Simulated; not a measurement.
# GeCs2F6, PBE: a self-consistent calculation at fixed positions

Program: an electronic-structure code (development build), plane waves with its own PAW datasets. The cell is strained, with displaced atoms. It was generated, and needn't be a real material.

## Input

Lengths are in Å, energies in eV and positions fractional. Keys for the starting density, mixing and convergence are left out.

```yaml
crystal:
  lattice:
    - [-0.00439, 4.539345, 4.545196]
    - [4.526558, 0.008105, 4.5327]
    - [4.525361, 4.525653, 0.009302]
  atoms:
    - { symbol: Ge, position: [0.997156, 0.002115, 0.001858] }
    - { symbol: Cs, position: [0.249591, 0.253546, 0.237108] }
    - { symbol: Cs, position: [0.745747, 0.754699, 0.744407] }
    - { symbol: F, position: [0.811737, 0.20269, 0.199811] }
    - { symbol: F, position: [0.198814, 0.795253, 0.212526] }
    - { symbol: F, position: [0.209785, 0.785151, 0.795915] }
    - { symbol: F, position: [0.800641, 0.193786, 0.806714] }
    - { symbol: F, position: [0.204344, 0.184296, 0.815008] }
    - { symbol: F, position: [0.794415, 0.807958, 0.199944] }
kpoints:
  mp_grid: { grid: [4, 4, 4], shift: [0.0, 0.5, 0.5] }
magnetization:
  spin_polarized: false
scf:
  occupations: { method: fermi_dirac }
  lower_state_search: "off"
hamiltonian:
  pseudopotentials: { kind: paw }
  xc: pbe
basis:
  ecutwfc: 420
```

## Result

- Free energy: -20494.7998 eV per cell, -2277.2000 eV per atom (its zero depends on the PAW datasets)
- Energy extrapolated to zero smearing: -20494.7998 eV per cell
- Valence electrons: 74
- k-points at the start of the run: 32
- Spin: not polarised

Electrons near each atom are the smooth valence density's integral over a sphere (radii in Å: Ge 1.40, Cs 1.40, F 0.96). The spheres may overlap, only waves up to 11 Å⁻¹ are summed, and the values aren't ionic charges.

| Atom | Electrons |
|---|---|
| Ge 1 | 15.14 |
| Cs 2 | 6.69 |
| Cs 3 | 6.70 |
| F 4 | 6.74 |
| F 5 | 6.71 |
| F 6 | 6.70 |
| F 7 | 6.75 |
| F 8 | 6.76 |
| F 9 | 6.74 |

Long-wave Fourier components of the smooth valence density, as its integral over the cell times exp(-iG·r), in electrons:

| h k l | d, Å | Re | Im |
|---|---|---|---|
| 1 0 0 | 5.243 | 23.5 | -0.10 |
| 1 1 1 | 5.236 | 22.5 | -0.32 |
| 0 1 0 | 5.224 | 24.2 | 0.29 |
| 0 0 1 | 5.222 | 24.3 | -0.54 |
| 1 1 0 | 4.534 | 16.1 | -0.02 |
| 1 0 1 | 4.528 | 15.6 | -1.34 |
| 0 1 1 | 4.528 | 15.2 | -1.80 |
| 2 1 1 | 3.212 | 9.15 | -0.08 |
| 1 0 -1 | 3.205 | 9.58 | 0.99 |
| 1 -1 0 | 3.204 | 9.23 | 1.65 |
| 1 2 1 | 3.203 | 9.20 | -0.21 |
| 1 1 2 | 3.200 | 8.65 | 0.60 |
| 0 1 -1 | 3.196 | 10.3 | -1.77 |
| 2 1 0 | 2.738 | 7.69 | -0.32 |

This state isn't known to be the ground state.
